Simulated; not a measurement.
# Rb2NaCrF6, LDA: a self-consistent calculation at fixed positions

Program: an electronic-structure code (development build), plane waves with its own PAW datasets. The cell is a slab in vacuum. It was generated, and needn't be a real material.

## Input

Lengths are in Å, energies in eV and positions fractional. Keys for the starting density, mixing and convergence are left out.

```yaml
crystal:
  lattice:
    - [5.977449, 0.0, 0.0]
    - [-0.017243, -5.976054, 0.0]
    - [0.0, 0.0, 14.376424]
  atoms:
    - { symbol: Rb, position: [0.127279, 0.406566, 0.094039] }
    - { symbol: Rb, position: [0.628156, 0.881297, 0.072365] }
    - { symbol: Na, position: [0.111353, 0.876129, 0.222036] }
    - { symbol: Cr, position: [0.604566, 0.382881, 0.219143] }
    - { symbol: F, position: [0.129078, 0.876402, 0.081383] }
    - { symbol: F, position: [0.375913, 0.625046, 0.225411] }
    - { symbol: F, position: [0.629218, 0.369936, 0.092026] }
    - { symbol: F, position: [0.821604, 0.161304, 0.235852] }
    - { symbol: F, position: [0.856566, 0.596798, 0.238552] }
    - { symbol: F, position: [0.441855, 0.158214, 0.230216] }
kpoints:
  mp_grid: { grid: [3, 3, 1], shift: [0.0, 0.0, 0.0] }
magnetization:
  spin_polarized: false
scf:
  occupations: { method: fermi_dirac }
  lower_state_search: "off"
hamiltonian:
  pseudopotentials: { kind: paw }
  xc: lda
basis:
  ecutwfc: 420
```

## Result

- Free energy: -15899.9795 eV per cell, -1589.9979 eV per atom (its zero depends on the PAW datasets)
- Energy extrapolated to zero smearing: -15899.7788 eV per cell
- Valence electrons: 83
- k-points at the start of the run: 5
- Spin: not polarised

Electrons near each atom are the smooth valence density's integral over a sphere (radii in Å: Rb 1.40, Na 1.40, Cr 1.40, F 0.96). The spheres may overlap, only waves up to 11 Å⁻¹ are summed, and the values aren't ionic charges.

| Atom | Electrons |
|---|---|
| Rb 1 | 7.45 |
| Rb 2 | 7.43 |
| Na 3 | 8.51 |
| Cr 4 | 14.85 |
| F 5 | 6.65 |
| F 6 | 6.67 |
| F 7 | 6.69 |
| F 8 | 6.69 |
| F 9 | 6.66 |
| F 10 | 6.78 |

Long-wave Fourier components of the smooth valence density, as the integral over the cell of the density times exp(-iG·r), in electrons:

| h k l | d, Å | Re | Im |
|---|---|---|---|
| 0 0 1 | 14.376 | 33.9 | -65.7 |
| 0 0 2 | 7.188 | -32.3 | -38.8 |
| 1 0 0 | 5.977 | -7.18 | 6.39 |
| 0 1 0 | 5.976 | -6.78 | -4.38 |
| 1 0 1 | 5.519 | 4.30 | 7.15 |
| 1 0 -1 | 5.519 | -7.77 | -6.23 |
| 0 1 1 | 5.518 | -6.26 | 7.59 |
| 0 1 -1 | 5.518 | 4.53 | -6.91 |
| 0 0 3 | 4.792 | -19.3 | 15.1 |
| 1 0 2 | 4.596 | 6.14 | -2.76 |
| 1 0 -2 | 4.596 | 5.46 | -8.34 |
| 0 1 2 | 4.595 | 5.39 | 9.55 |
| 0 1 -2 | 4.595 | 8.69 | 3.11 |
| 1 -1 0 | 4.232 | -4.10 | -20.0 |

This state isn't known to be the ground state. Spin polarisation was switched off, and a magnetic state may lie much lower.
